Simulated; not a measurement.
# Si2UOs2, PBE: a self-consistent calculation at fixed positions

Program: an electronic-structure code (development build), plane waves with its own PAW datasets. The cell is a known structure type with other elements put in, at an estimated volume. It was generated, and needn't be a real material.

## Input

Lengths are in Å, energies in eV and positions fractional. Keys for the starting density, mixing and convergence are left out.

```yaml
crystal:
  lattice:
    - [0.0, 4.18168483, 0.0]
    - [4.18168483, 0.0, 0.0]
    - [2.09084292, 2.09084292, -4.86006984]
  atoms:
    - { symbol: Si, position: [0.371, 0.371, 0.258] }
    - { symbol: Si, position: [0.629, 0.629, 0.742] }
    - { symbol: U, position: [0.0, 0.0, 0.0] }
    - { symbol: Os, position: [0.75, 0.25, 0.5] }
    - { symbol: Os, position: [0.25, 0.75, 0.5] }
kpoints:
  mp_grid: { grid: [5, 5, 4], shift: [0.5, 0.5, 0.0] }
magnetization:
  spin_polarized: true
scf:
  occupations: { method: fermi_dirac, width: 0.0222 }
hamiltonian:
  pseudopotentials: { kind: paw }
  xc: pbe
basis:
  ecutwfc: 420
```

## Result

- Free energy: -38133.7673 eV per cell, -7626.7535 eV per atom (its zero depends on the PAW datasets)
- Energy extrapolated to zero smearing: -38133.7620 eV per cell
- Valence electrons: 54
- k-points at the start of the run: 33
- Spin: collinear
- Total spin moment of the cell: about 1.6 μB

Electrons near each atom are the smooth valence density's integral over a sphere (radii in Å: Si 1.40, U 1.40, Os 1.40). The spheres may overlap, only waves up to 11 Å⁻¹ are summed, and the values aren't ionic charges. The spin moments are the program's own, from other spheres that don't overlap.

| Atom | Electrons | Spin moment, μB |
|---|---|---|
| Si 1 | 4.10 | -0.01 |
| Si 2 | 4.10 | -0.01 |
| U 3 | 10.80 | 1.70 |
| Os 4 | 15.15 | -0.11 |
| Os 5 | 15.15 | -0.11 |

Long-wave Fourier components of the smooth valence density, as the integral over the cell of the density times exp(-iG·r), in electrons:

| h k l | d, Å | Re | Im |
|---|---|---|---|
| 0 0 1 | 4.860 | -16.3 | 0.00 |
| 0 1 0 | 3.841 | 5.08 | 0.00 |
| 1 0 0 | 3.841 | 5.08 | 0.00 |
| 0 1 1 | 3.841 | 5.08 | 0.00 |
| 1 0 1 | 3.841 | 5.08 | 0.00 |
| 1 1 1 | 2.957 | -10.6 | 0.00 |
| 1 -1 0 | 2.957 | -10.6 | 0.00 |
| 0 1 2 | 2.561 | 4.96 | 0.00 |
| 0 1 -1 | 2.561 | 4.96 | 0.00 |
| 1 0 2 | 2.561 | 4.96 | 0.00 |
| 1 0 -1 | 2.561 | 4.96 | 0.00 |
| 1 1 0 | 2.526 | 18.6 | 0.00 |
| 1 1 2 | 2.526 | 18.6 | 0.00 |
| 1 -1 1 | 2.526 | 18.6 | 0.00 |

This state isn't known to be the ground state. An open f shell has many self-consistent states, and a run often ends in a higher one.
